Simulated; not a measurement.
# Ti2Te2, LDA +U: a self-consistent calculation at fixed positions

Program: an electronic-structure code (development build), plane waves with its own PAW datasets. The cell is a known structure type with other elements put in, at an estimated volume. It was generated, and needn't be a real material.

## Input

Lengths are in Å, energies in eV and positions fractional. Keys for the starting density, mixing and convergence are left out.

```yaml
crystal:
  lattice:
    - [3.28905658, 3.28905658, 0.0]
    - [-3.28905658, 3.28905658, 0.0]
    - [0.0, 0.0, 6.57811316]
  atoms:
    - { symbol: Ti, position: [0.0, 0.0, 0.0], spin: 2.0 }
    - { symbol: Ti, position: [0.5, 0.5, 0.5], spin: 2.0 }
    - { symbol: Te, position: [0.5, 0.0, 0.25] }
    - { symbol: Te, position: [0.0, 0.5, 0.75] }
kpoints:
  mp_grid: { grid: [4, 4, 3], shift: [0.5, 0.5, 0.0] }
magnetization:
  spin_polarized: true
scf:
  occupations: { method: fermi_dirac, width: 0.0858 }
hamiltonian:
  pseudopotentials: { kind: paw }
  xc: lda
  hubbard:
    projectors: all-electron-ortho-atomic
    sites: [{ species: Ti, l: d, u_eff: 3.18 }]
basis:
  ecutwfc: 420
```

## Result

- Free energy: -18551.4502 eV per cell, -4637.8625 eV per atom (its zero depends on the PAW datasets)
- Energy extrapolated to zero smearing: -18551.4501 eV per cell
- Valence electrons: 56
- k-points at the start of the run: 6
- Spin: collinear
- Total spin moment of the cell: about 4.0 μB

Electrons near each atom are the smooth valence density's integral over a sphere (radii in Å: Ti 1.40, Te 1.40). The spheres may overlap, only waves up to 11 Å⁻¹ are summed, and the values aren't ionic charges. The spin moments are the program's own, from other spheres that don't overlap.

| Atom | Electrons | Spin moment, μB |
|---|---|---|
| Ti 1 | 10.60 | 1.69 |
| Ti 2 | 10.60 | 1.69 |
| Te 3 | 14.28 | -0.04 |
| Te 4 | 14.28 | -0.04 |

Long-wave Fourier components of the smooth valence density, as its integral over the cell times exp(-iG·r), in electrons:

| h k l | d, Å | Re | Im |
|---|---|---|---|
| 0 1 1 | 3.798 | 16.9 | -22.7 |
| 0 1 -1 | 3.798 | 16.9 | 22.7 |
| 1 0 1 | 3.798 | 16.9 | 22.7 |
| 1 0 -1 | 3.798 | 16.9 | -22.7 |
| 0 0 2 | 3.289 | -4.68 | 0.00 |
| 1 1 0 | 3.289 | -4.68 | 0.00 |
| 1 -1 0 | 3.289 | -4.68 | 0.00 |
| 0 2 0 | 2.326 | 26.1 | 0.00 |
| 1 1 2 | 2.326 | 26.1 | 0.00 |
| 1 1 -2 | 2.326 | 26.1 | 0.00 |
| 1 -1 2 | 2.326 | 26.1 | 0.00 |
| 1 -1 -2 | 2.326 | 26.1 | 0.00 |
| 2 0 0 | 2.326 | 26.1 | 0.00 |
| 0 1 3 | 1.983 | 9.74 | 11.6 |

This state isn't known to be the ground state.
